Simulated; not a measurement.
# TeCs2Br6, PBE: a self-consistent calculation at fixed positions

Program: an electronic-structure code (development build), plane waves with its own PAW datasets. The cell is a known structure type with other elements put in, then strained and with its atoms displaced. It was generated, and needn't be a real material.

## Input

Lengths are in Å, energies in eV and positions fractional. Keys for the starting density, mixing and convergence are left out.

```yaml
crystal:
  lattice:
    - [-8.4e-05, 5.661352, 5.490379]
    - [5.385293, 0.177794, 5.312501]
    - [5.460791, 5.558973, 0.102296]
  atoms:
    - { symbol: Te, position: [0.989332, 0.988538, 0.014387] }
    - { symbol: Cs, position: [0.24513, 0.285821, 0.247781] }
    - { symbol: Cs, position: [0.745462, 0.777681, 0.728179] }
    - { symbol: Br, position: [0.758998, 0.245415, 0.236397] }
    - { symbol: Br, position: [0.225248, 0.7654, 0.253325] }
    - { symbol: Br, position: [0.252201, 0.766451, 0.767995] }
    - { symbol: Br, position: [0.768366, 0.232, 0.764742] }
    - { symbol: Br, position: [0.236379, 0.249993, 0.747808] }
    - { symbol: Br, position: [0.758745, 0.744139, 0.242227] }
kpoints:
  mp_grid: { grid: [3, 3, 3], shift: [0.0, 0.5, 0.0] }
magnetization:
  spin_polarized: false
scf:
  occupations: { method: fermi_dirac }
  lower_state_search: "off"
hamiltonian:
  pseudopotentials: { kind: paw }
  xc: pbe
basis:
  ecutwfc: 420
```

## Result

- Free energy: -35029.7564 eV per cell, -3892.1952 eV per atom (its zero depends on the PAW datasets)
- Energy extrapolated to zero smearing: -35029.7564 eV per cell
- Valence electrons: 76
- k-points at the start of the run: 14
- Spin: not polarised

Electrons near each atom are the smooth valence density's integral over a sphere (radii in Å: Te 1.40, Cs 1.40, Br 1.40). The spheres may overlap, only waves up to 11 Å⁻¹ are summed, and the values aren't ionic charges.

| Atom | Electrons |
|---|---|
| Te 1 | 14.03 |
| Cs 2 | 6.69 |
| Cs 3 | 6.68 |
| Br 4 | 6.11 |
| Br 5 | 6.10 |
| Br 6 | 6.13 |
| Br 7 | 6.11 |
| Br 8 | 6.08 |
| Br 9 | 6.12 |

Long-wave Fourier components of the smooth valence density, as the integral over the cell of the density times exp(-iG·r), in electrons:

| h k l | d, Å | Re | Im |
|---|---|---|---|
| 1 0 0 | 6.378 | 16.3 | 0.88 |
| 1 1 1 | 6.375 | 17.7 | 0.32 |
| 0 0 1 | 6.219 | 14.5 | -1.26 |
| 0 1 0 | 6.104 | 14.9 | 0.94 |
| 1 0 1 | 5.515 | 11.7 | -1.24 |
| 0 1 1 | 5.422 | 11.7 | 1.83 |
| 1 1 0 | 5.345 | 11.4 | 3.03 |
| 2 1 1 | 3.941 | 11.8 | -0.92 |
| 1 1 2 | 3.895 | 11.9 | 1.68 |
| 1 -1 0 | 3.839 | 11.6 | 1.83 |
| 1 0 -1 | 3.834 | 11.4 | 2.25 |
| 1 2 1 | 3.779 | 11.2 | -1.06 |
| 0 1 -1 | 3.743 | 11.0 | -1.17 |
| 2 1 2 | 3.369 | 9.47 | 0.20 |

This state isn't known to be the ground state.
